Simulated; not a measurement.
# Cu2Sc2O4, r2SCAN: a self-consistent calculation at fixed positions

Program: an electronic-structure code (development build), plane waves with its own PAW datasets. The cell matches entry 4000162 of the Crystallography Open Database, at 0.961 times its volume per atom.

## Input

Lengths are in Å, energies in eV and positions fractional. Keys for the starting density, mixing and convergence are left out.

```yaml
crystal:
  lattice:
    - [3.17614329, 0.0, 0.0]
    - [-1.58807164, 2.75061786, 0.0]
    - [0.0, 0.0, 11.25595494]
  atoms:
    - { symbol: Cu, position: [0.3333, 0.6667, 0.25] }
    - { symbol: Cu, position: [0.6666, 0.3333, 0.75] }
    - { symbol: Sc, position: [0.0, 0.0, 0.0] }
    - { symbol: Sc, position: [0.0, 0.0, 0.5] }
    - { symbol: O, position: [0.3333, 0.6667, 0.08953] }
    - { symbol: O, position: [0.6666, 0.3333, 0.58953] }
    - { symbol: O, position: [0.3333, 0.6667, 0.41047] }
    - { symbol: O, position: [0.6667, 0.3334, 0.91047] }
kpoints:
  mp_grid: { grid: [6, 6, 2], shift: [0.0, 0.0, 0.0] }
magnetization:
  spin_polarized: false
scf:
  occupations: { method: fermi_dirac }
hamiltonian:
  pseudopotentials: { kind: paw }
  xc: r2scan
basis:
  ecutwfc: 500
```

## Result

- Free energy: -19828.3087 eV per cell, -2478.5386 eV per atom (its zero depends on the PAW datasets)
- Energy extrapolated to zero smearing: -19828.3087 eV per cell
- Valence electrons: 84
- k-points at the start of the run: 40
- Spin: not polarised

Electrons near each atom are the smooth valence density's integral over a sphere (radii in Å: Cu 1.40, Sc 1.40, O 0.95). The spheres may overlap, only waves up to 11 Å⁻¹ are summed, and the values aren't ionic charges.

| Atom | Electrons |
|---|---|
| Cu 1 | 19.17 |
| Cu 2 | 19.17 |
| Sc 3 | 10.07 |
| Sc 4 | 10.07 |
| O 5 | 5.84 |
| O 6 | 5.84 |
| O 7 | 5.84 |
| O 8 | 5.84 |

Long-wave Fourier components of the smooth valence density, as its integral over the cell times exp(-iG·r), in electrons:

| h k l | d, Å | Re | Im |
|---|---|---|---|
| 0 0 2 | 5.628 | -7.16 | 0.00 |
| 0 0 4 | 2.814 | 29.5 | 0.00 |
| 1 0 0 | 2.751 | -10.9 | -0.01 |
| 1 -1 0 | 2.751 | -10.9 | -0.01 |
| 0 1 0 | 2.751 | -10.9 | 0.00 |
| 1 0 1 | 2.672 | -31.5 | -0.01 |
| 1 0 -1 | 2.672 | 31.5 | 0.01 |
| 1 -1 1 | 2.672 | 31.5 | 0.01 |
| 1 -1 -1 | 2.672 | -31.5 | -0.01 |
| 0 1 1 | 2.672 | 31.5 | 0.00 |
| 0 1 -1 | 2.672 | -31.5 | 0.00 |
| 1 0 2 | 2.471 | 20.3 | 0.01 |
| 1 0 -2 | 2.471 | 20.3 | 0.00 |
| 1 -1 2 | 2.471 | 20.3 | 0.00 |

This state isn't known to be the ground state.
